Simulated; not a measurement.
# OH2, PBE: a self-consistent calculation at fixed positions

Program: an electronic-structure code (development build), plane waves with its own PAW datasets. The system is an isolated atom, molecule or cluster in a periodic box.

## Input

Lengths are in Å, energies in eV and positions fractional. Keys for the starting density, mixing and convergence are left out.

```yaml
crystal:
  lattice:
    - [11.03792, 0.0, 0.0]
    - [0.0, 12.036513, 0.0]
    - [0.0, 0.0, 11.554528]
  atoms:
    - { symbol: O, position: [0.489602341, 0.524165495, 0.536442322] }
    - { symbol: H, position: [0.485253544, 0.444995164, 0.520346024] }
    - { symbol: H, position: [0.514746456, 0.555004836, 0.463557678] }
kpoints:
  mp_grid: { grid: [1, 1, 1], shift: [0.0, 0.0, 0.0] }
magnetization:
  spin_polarized: false
scf:
  occupations: { method: fermi_dirac }
  lower_state_search: "off"
hamiltonian:
  pseudopotentials: { kind: paw }
  xc: pbe
basis:
  ecutwfc: 420
```

## Result

- Free energy: -599.2199 eV per cell, -199.7400 eV per atom (its zero depends on the PAW datasets)
- Energy extrapolated to zero smearing: -599.2199 eV per cell
- Valence electrons: 8
- k-points at the start of the run: 1
- Spin: not polarised

Electrons near each atom are the smooth valence density's integral over a sphere (radii in Å: O 0.95, H 0.66). The spheres may overlap, only waves up to 11 Å⁻¹ are summed, and the values aren't ionic charges.

| Atom | Electrons |
|---|---|
| O 1 | 5.96 |
| H 2 | 1.04 |
| H 3 | 1.07 |

Long-wave Fourier components of the smooth valence density, as its integral over the cell times exp(-iG·r), in electrons:

| h k l | d, Å | Re | Im |
|---|---|---|---|
| 0 1 0 | 12.037 | -7.66 | 0.98 |
| 0 0 1 | 11.555 | -7.60 | 1.40 |
| 1 0 0 | 11.038 | -7.73 | -0.42 |
| 0 1 1 | 8.335 | 7.13 | -2.27 |
| 0 1 -1 | 8.335 | 7.44 | 0.43 |
| 1 1 0 | 8.135 | 7.44 | -0.54 |
| 1 -1 0 | 8.135 | 7.37 | 1.35 |
| 1 0 1 | 7.981 | 7.44 | -0.95 |
| 1 0 -1 | 7.981 | 7.24 | 1.75 |
| 1 1 1 | 6.652 | -7.02 | 1.83 |
| 1 1 -1 | 6.652 | -7.12 | -0.81 |
| 1 -1 1 | 6.652 | -7.25 | 0.01 |
| 1 -1 -1 | 6.652 | -6.76 | -2.57 |
| 0 2 0 | 6.018 | 6.75 | -1.80 |

This state isn't known to be the ground state.
